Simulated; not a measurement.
# NNa3Sr2Se2O6, r2SCAN: a self-consistent calculation at fixed positions

Program: an electronic-structure code (development build), plane waves with its own PAW datasets. The cell is a stack of two films. It was generated, and needn't be a real material.

## Input

Lengths are in Å, energies in eV and positions fractional. Keys for the starting density, mixing and convergence are left out.

```yaml
crystal:
  lattice:
    - [5.305756, -0.110765, -0.01445]
    - [0.143913, -6.451917, 0.01607]
    - [-0.022732, -0.019457, 8.020846]
  atoms:
    - { symbol: "N", position: [0.643562, 0.971335, 0.288871] }
    - { symbol: Na, position: [0.158179, 0.956559, 0.295515] }
    - { symbol: Na, position: [0.647873, 0.711506, 0.105671] }
    - { symbol: Na, position: [0.652959, 0.224913, 0.101815] }
    - { symbol: Sr, position: [0.212112, 0.006123, 0.898486] }
    - { symbol: Sr, position: [0.697457, 0.763519, 0.50731] }
    - { symbol: Se, position: [0.199303, 0.552325, 0.73569] }
    - { symbol: Se, position: [0.703309, 0.240044, 0.654749] }
    - { symbol: O, position: [0.187818, 0.574915, 0.494954] }
    - { symbol: O, position: [0.677859, 0.208566, 0.880907] }
    - { symbol: O, position: [0.434599, 0.696196, 0.784125] }
    - { symbol: O, position: [0.934949, 0.105052, 0.605549] }
    - { symbol: O, position: [0.457951, 0.095193, 0.585946] }
    - { symbol: O, position: [0.968232, 0.700248, 0.798499] }
kpoints:
  mp_grid: { grid: [4, 3, 3], shift: [0.5, 0.0, 0.0] }
magnetization:
  spin_polarized: false
scf:
  occupations: { method: fermi_dirac }
  lower_state_search: "off"
hamiltonian:
  pseudopotentials: { kind: paw }
  xc: r2scan
basis:
  ecutwfc: 500
```

## Result

- Free energy: -26326.2002 eV per cell, -1880.4429 eV per atom (its zero depends on the PAW datasets)
- Energy extrapolated to zero smearing: -26326.1975 eV per cell
- Valence electrons: 120
- k-points at the start of the run: 18
- Spin: not polarised

Electrons near each atom are the smooth valence density's integral over a sphere (radii in Å: N 1.02, Na 1.40, Sr 1.40, Se 1.40, O 0.95). The spheres may overlap, only waves up to 11 Å⁻¹ are summed, and the values aren't ionic charges.

| Atom | Electrons |
|---|---|
| N 1 | 4.61 |
| Na 2 | 8.24 |
| Na 3 | 8.36 |
| Na 4 | 9.04 |
| Sr 5 | 7.99 |
| Sr 6 | 8.18 |
| Se 7 | 16.95 |
| Se 8 | 17.17 |
| O 9 | 5.55 |
| O 10 | 5.74 |
| O 11 | 5.87 |
| O 12 | 5.99 |
| O 13 | 5.73 |
| O 14 | 5.89 |

Long-wave Fourier components of the smooth valence density, as its integral over the cell times exp(-iG·r), in electrons:

| h k l | d, Å | Re | Im |
|---|---|---|---|
| 0 0 1 | 8.021 | -10.1 | 31.2 |
| 0 1 0 | 6.447 | 10.2 | 2.15 |
| 1 0 0 | 5.302 | -8.58 | 9.45 |
| 0 1 1 | 5.038 | 6.75 | -16.0 |
| 0 1 -1 | 5.013 | -6.95 | 16.8 |
| 1 0 -1 | 4.435 | -12.4 | -3.15 |
| 1 0 1 | 4.411 | 2.13 | 6.42 |
| 1 1 0 | 4.185 | 15.2 | 16.6 |
| 1 -1 0 | 4.011 | -22.7 | 3.12 |
| 0 0 2 | 4.010 | -14.6 | -15.4 |
| 1 1 -1 | 3.712 | 19.5 | -20.1 |
| 1 1 1 | 3.708 | -14.0 | 2.91 |
| 1 -1 -1 | 3.598 | 10.8 | 10.2 |
| 1 -1 1 | 3.577 | -3.45 | -29.5 |

This state isn't known to be the ground state.
